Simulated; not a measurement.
# CoO6MoBa2, a composed functional: a self-consistent calculation at fixed positions

Program: an electronic-structure code (development build), plane waves with its own PAW datasets. The cell is a known structure type with other elements put in, at an estimated volume. It was generated, and needn't be a real material.

## Input

Lengths are in Å, energies in eV and positions fractional. Keys for the starting density, mixing and convergence are left out.

```yaml
crystal:
  lattice:
    - [0.0, 4.05239965, 4.05239965]
    - [4.05239965, 0.0, 4.05239965]
    - [4.05239965, 4.05239965, 0.0]
  atoms:
    - { symbol: Co, position: [0.0, 0.0, 0.0] }
    - { symbol: O, position: [0.7357, 0.2643, 0.2643] }
    - { symbol: O, position: [0.2643, 0.7357, 0.2643] }
    - { symbol: O, position: [0.2643, 0.7357, 0.7357] }
    - { symbol: O, position: [0.7357, 0.2643, 0.7357] }
    - { symbol: O, position: [0.2643, 0.2643, 0.7357] }
    - { symbol: O, position: [0.7357, 0.7357, 0.2643] }
    - { symbol: Mo, position: [0.5, 0.5, 0.5] }
    - { symbol: Ba, position: [0.25, 0.25, 0.25] }
    - { symbol: Ba, position: [0.75, 0.75, 0.75] }
kpoints:
  mp_grid: { grid: [4, 4, 4], shift: [0.0, 0.0, 0.0] }
magnetization:
  spin_polarized: false
scf:
  occupations: { method: fermi_dirac }
  lower_state_search: "off"
hamiltonian:
  pseudopotentials: { kind: paw }
  xc: { exchange: { rpbe: 0.69, b88: 0.31 }, correlation: vwn5 }
basis:
  ecutwfc: 420
```

## Result

- Free energy: -25698.8686 eV per cell, -2569.8869 eV per atom (its zero depends on the PAW datasets)
- Energy extrapolated to zero smearing: -25698.7976 eV per cell
- Valence electrons: 87
- k-points at the start of the run: 8
- Spin: not polarised

Electrons near each atom are the smooth valence density's integral over a sphere (radii in Å: Co 1.39, O 0.95, Mo 1.40, Ba 1.40). The spheres may overlap, only waves up to 11 Å⁻¹ are summed, and the values aren't ionic charges.

| Atom | Electrons |
|---|---|
| Co 1 | 16.39 |
| O 2 | 5.76 |
| O 3 | 5.76 |
| O 4 | 5.76 |
| O 5 | 5.76 |
| O 6 | 5.76 |
| O 7 | 5.76 |
| Mo 8 | 13.88 |
| Ba 9 | 7.44 |
| Ba 10 | 7.44 |

Long-wave Fourier components of the smooth valence density, as its integral over the cell times exp(-iG·r), in electrons:

| h k l | d, Å | Re | Im |
|---|---|---|---|
| 0 0 1 | 4.679 | 1.36 | 0.00 |
| 0 1 0 | 4.679 | 1.36 | 0.00 |
| 1 0 0 | 4.679 | 1.36 | 0.00 |
| 1 1 1 | 4.679 | 1.36 | 0.00 |
| 0 1 1 | 4.052 | 23.6 | 0.00 |
| 1 0 1 | 4.052 | 23.6 | 0.00 |
| 1 1 0 | 4.052 | 23.6 | 0.00 |
| 0 1 -1 | 2.865 | 17.2 | 0.00 |
| 1 0 -1 | 2.865 | 17.2 | 0.00 |
| 1 1 2 | 2.865 | 17.2 | 0.00 |
| 1 2 1 | 2.865 | 17.2 | 0.00 |
| 1 -1 0 | 2.865 | 17.2 | 0.00 |
| 2 1 1 | 2.865 | 17.2 | 0.00 |
| 0 1 2 | 2.444 | 5.93 | 0.00 |

This state isn't known to be the ground state.
